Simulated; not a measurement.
# K2F6Co2, PBE: a self-consistent calculation at fixed positions

Program: an electronic-structure code (development build), plane waves with its own PAW datasets. The cell is strained, with displaced atoms. It was generated, and needn't be a real material.

## Input

Lengths are in Å, energies in eV and positions fractional. Keys for the starting density, mixing and convergence are left out.

```yaml
crystal:
  lattice:
    - [8.014117, -0.016759, -0.010417]
    - [-0.008379, 4.014541, -0.019355]
    - [-0.005209, -0.019355, 4.073412]
  atoms:
    - { symbol: K, position: [0.99878, 0.007397, 0.006264] }
    - { symbol: K, position: [0.496857, 0.00832, 0.000625] }
    - { symbol: F, position: [0.007573, 0.470405, 0.496043] }
    - { symbol: F, position: [0.505801, 0.521674, 0.5085] }
    - { symbol: F, position: [0.244533, 0.02926, 0.529085] }
    - { symbol: F, position: [0.739349, 0.036417, 0.507609] }
    - { symbol: F, position: [0.253876, 0.505464, 0.000444] }
    - { symbol: F, position: [0.760652, 0.529589, 0.023053] }
    - { symbol: Co, position: [0.251289, 0.48413, 0.497878] }
    - { symbol: Co, position: [0.751879, 0.492531, 0.479795] }
kpoints:
  mp_grid: { grid: [3, 5, 5], shift: [0.0, 0.0, 0.0] }
magnetization:
  spin_polarized: false
scf:
  occupations: { method: fermi_dirac }
  lower_state_search: "off"
hamiltonian:
  pseudopotentials: { kind: paw }
  xc: pbe
basis:
  ecutwfc: 420
```

## Result

- Free energy: -18181.1424 eV per cell, -1818.1142 eV per atom (its zero depends on the PAW datasets)
- Energy extrapolated to zero smearing: -18181.0367 eV per cell
- Valence electrons: 94
- k-points at the start of the run: 38
- Spin: not polarised

Electrons near each atom are the smooth valence density's integral over a sphere (radii in Å: K 1.40, F 0.96, Co 1.39). The spheres may overlap, only waves up to 11 Å⁻¹ are summed, and the values aren't ionic charges.

| Atom | Electrons |
|---|---|
| K 1 | 7.83 |
| K 2 | 7.82 |
| F 3 | 6.72 |
| F 4 | 6.71 |
| F 5 | 6.73 |
| F 6 | 6.73 |
| F 7 | 6.71 |
| F 8 | 6.72 |
| Co 9 | 16.89 |
| Co 10 | 16.96 |

Long-wave Fourier components of the smooth valence density, as its integral over the cell times exp(-iG·r), in electrons:

| h k l | d, Å | Re | Im |
|---|---|---|---|
| 1 0 0 | 8.014 | 0.13 | -0.20 |
| 0 0 1 | 4.073 | -27.7 | -1.56 |
| 0 1 0 | 4.014 | -27.7 | -4.15 |
| 2 0 0 | 4.007 | -27.7 | -0.26 |
| 1 0 -1 | 3.635 | -2.77 | 0.67 |
| 1 0 1 | 3.627 | 3.56 | -0.79 |
| 1 -1 0 | 3.595 | 1.00 | 1.74 |
| 1 1 0 | 3.583 | -1.86 | -1.76 |
| 0 1 -1 | 2.873 | 23.3 | 1.59 |
| 2 0 -1 | 2.860 | 23.0 | 1.51 |
| 2 0 1 | 2.853 | 23.4 | 3.94 |
| 0 1 1 | 2.846 | 23.6 | 8.26 |
| 2 -1 0 | 2.842 | 23.8 | -3.43 |
| 2 1 0 | 2.830 | 23.1 | 0.72 |

This state isn't known to be the ground state.
